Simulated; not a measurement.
# GeBaAg2Se4, PBEsol with spin-orbit coupling: a self-consistent calculation at fixed positions

Program: an electronic-structure code (development build), plane waves with its own PAW datasets. The cell is strained, with displaced atoms. It was generated, and needn't be a real material.

## Input

Lengths are in Å, energies in eV and positions fractional. Keys for the starting density, mixing and convergence are left out.

```yaml
crystal:
  lattice:
    - [-3.40985, 3.550693, 3.995603]
    - [3.432782, -3.55055, 4.01509]
    - [3.488639, 3.627115, -3.995477]
  atoms:
    - { symbol: Ge, position: [0.511525, 0.506091, 0.005579] }
    - { symbol: Ba, position: [0.988888, 0.99069, 0.993481] }
    - { symbol: Ag, position: [0.713469, 0.219058, 0.513252] }
    - { symbol: Ag, position: [0.295815, 0.798825, 0.502568] }
    - { symbol: Se, position: [0.840349, 0.849596, 0.374574] }
    - { symbol: Se, position: [0.473257, 0.4753, 0.631817] }
    - { symbol: Se, position: [0.144694, 0.534563, 0.001139] }
    - { symbol: Se, position: [0.547454, 0.155658, 0.00492] }
kpoints:
  mp_grid: { grid: [4, 4, 4], shift: [0.5, 0.5, 0.5] }
magnetization:
  noncollinear: true
  spin_orbit: true
scf:
  occupations: { method: gaussian, width: 0.1874 }
hamiltonian:
  pseudopotentials: { kind: paw_fr }
  xc: pbesol
basis:
  ecutwfc: 420
```

## Result

- Free energy: -46872.6447 eV per cell, -5859.0806 eV per atom (its zero depends on the PAW datasets)
- Energy extrapolated to zero smearing: -46872.6447 eV per cell
- Valence electrons: 126
- k-points at the start of the run: 32
- Spin: spinor wavefunctions, with every site's spin moment under 0.01 μB

Electrons near each atom are the smooth valence density's integral over a sphere (radii in Å: Ge 1.40, Ba 1.40, Ag 1.40, Se 1.40). The spheres may overlap, only waves up to 11 Å⁻¹ are summed, and the values aren't ionic charges.

| Atom | Electrons |
|---|---|
| Ge 1 | 13.46 |
| Ba 2 | 7.35 |
| Ag 3 | 18.07 |
| Ag 4 | 18.01 |
| Se 5 | 15.20 |
| Se 6 | 15.19 |
| Se 7 | 15.10 |
| Se 8 | 15.13 |

Long-wave Fourier components of the smooth valence density, as the integral over the cell of the density times exp(-iG·r), in electrons:

| h k l | d, Å | Re | Im |
|---|---|---|---|
| 0 1 -1 | 5.345 | -26.2 | 1.23 |
| 1 0 0 | 5.345 | -24.8 | 4.11 |
| 0 1 0 | 5.252 | -8.64 | 0.98 |
| 1 0 -1 | 5.222 | -6.71 | 2.31 |
| 0 0 1 | 5.037 | -5.56 | 1.32 |
| 1 -1 0 | 4.928 | -7.97 | -0.10 |
| 1 1 -1 | 4.005 | -29.2 | 0.76 |
| 1 -1 1 | 3.588 | 8.05 | -0.89 |
| 1 -1 -1 | 3.460 | 7.29 | 0.84 |
| 1 1 0 | 3.141 | 34.5 | 32.3 |
| 1 1 -2 | 3.129 | 32.3 | 34.9 |
| 0 2 -1 | 3.114 | 32.1 | -36.7 |
| 2 0 -1 | 3.102 | 33.8 | -38.3 |
| 1 0 1 | 2.986 | 6.76 | -21.5 |

This state isn't known to be the ground state.
